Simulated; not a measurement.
# K4Pb2Cd2, PBE: a self-consistent calculation at fixed positions

Program: an electronic-structure code (development build), plane waves with its own PAW datasets. The cell is strained, with displaced atoms. It was generated, and needn't be a real material.

## Input

Lengths are in Å, energies in eV and positions fractional. Keys for the starting density, mixing and convergence are left out.

```yaml
crystal:
  lattice:
    - [-6.597475, -0.001179, -0.001164]
    - [0.000202, -4.389021, 5.586178]
    - [0.001773, 4.391584, 5.58819]
  atoms:
    - { symbol: K, position: [0.743538, 0.318854, 0.019945] }
    - { symbol: K, position: [0.252042, 0.025762, 0.347938] }
    - { symbol: K, position: [0.739402, 0.96744, 0.647687] }
    - { symbol: K, position: [0.266473, 0.667351, 0.01427] }
    - { symbol: Pb, position: [0.775657, 0.761525, 0.236964] }
    - { symbol: Pb, position: [0.23664, 0.207271, 0.769432] }
    - { symbol: Cd, position: [0.983841, 0.479479, 0.498271] }
    - { symbol: Cd, position: [0.499788, 0.464174, 0.520648] }
kpoints:
  mp_grid: { grid: [3, 3, 3], shift: [0.5, 0.5, 0.5] }
magnetization:
  spin_polarized: false
scf:
  occupations: { method: fermi_dirac }
  lower_state_search: "off"
hamiltonian:
  pseudopotentials: { kind: paw }
  xc: pbe
basis:
  ecutwfc: 420
```

## Result

- Free energy: -46474.1605 eV per cell, -5809.2701 eV per atom (its zero depends on the PAW datasets)
- Energy extrapolated to zero smearing: -46474.1473 eV per cell
- Valence electrons: 104
- k-points at the start of the run: 14
- Spin: not polarised

Electrons near each atom are the smooth valence density's integral over a sphere (radii in Å: K 1.40, Pb 1.40, Cd 1.40). The spheres may overlap, only waves up to 11 Å⁻¹ are summed, and the values aren't ionic charges.

| Atom | Electrons |
|---|---|
| K 1 | 7.82 |
| K 2 | 7.82 |
| K 3 | 7.82 |
| K 4 | 7.82 |
| Pb 5 | 12.07 |
| Pb 6 | 12.08 |
| Cd 7 | 18.72 |
| Cd 8 | 18.68 |

Long-wave Fourier components of the smooth valence density, as its integral over the cell times exp(-iG·r), in electrons:

| h k l | d, Å | Re | Im |
|---|---|---|---|
| 0 0 1 | 6.906 | -27.8 | 0.34 |
| 0 1 0 | 6.903 | -23.8 | -6.01 |
| 1 0 0 | 6.598 | 1.19 | 1.72 |
| 0 1 1 | 5.587 | 40.6 | 6.01 |
| 1 0 -1 | 4.771 | -11.1 | 1.11 |
| 1 1 0 | 4.769 | -11.2 | -1.30 |
| 1 -1 0 | 4.769 | 11.3 | -5.34 |
| 1 0 1 | 4.769 | 10.1 | -5.64 |
| 0 1 -1 | 4.390 | 0.44 | 4.34 |
| 1 -1 -1 | 4.264 | -0.53 | 0.35 |
| 1 1 1 | 4.263 | 6.61 | 0.80 |
| 1 1 -1 | 3.656 | 15.3 | -0.87 |
| 1 -1 1 | 3.654 | -16.8 | 6.22 |
| 0 0 2 | 3.453 | 19.6 | -5.27 |

This state isn't known to be the ground state.
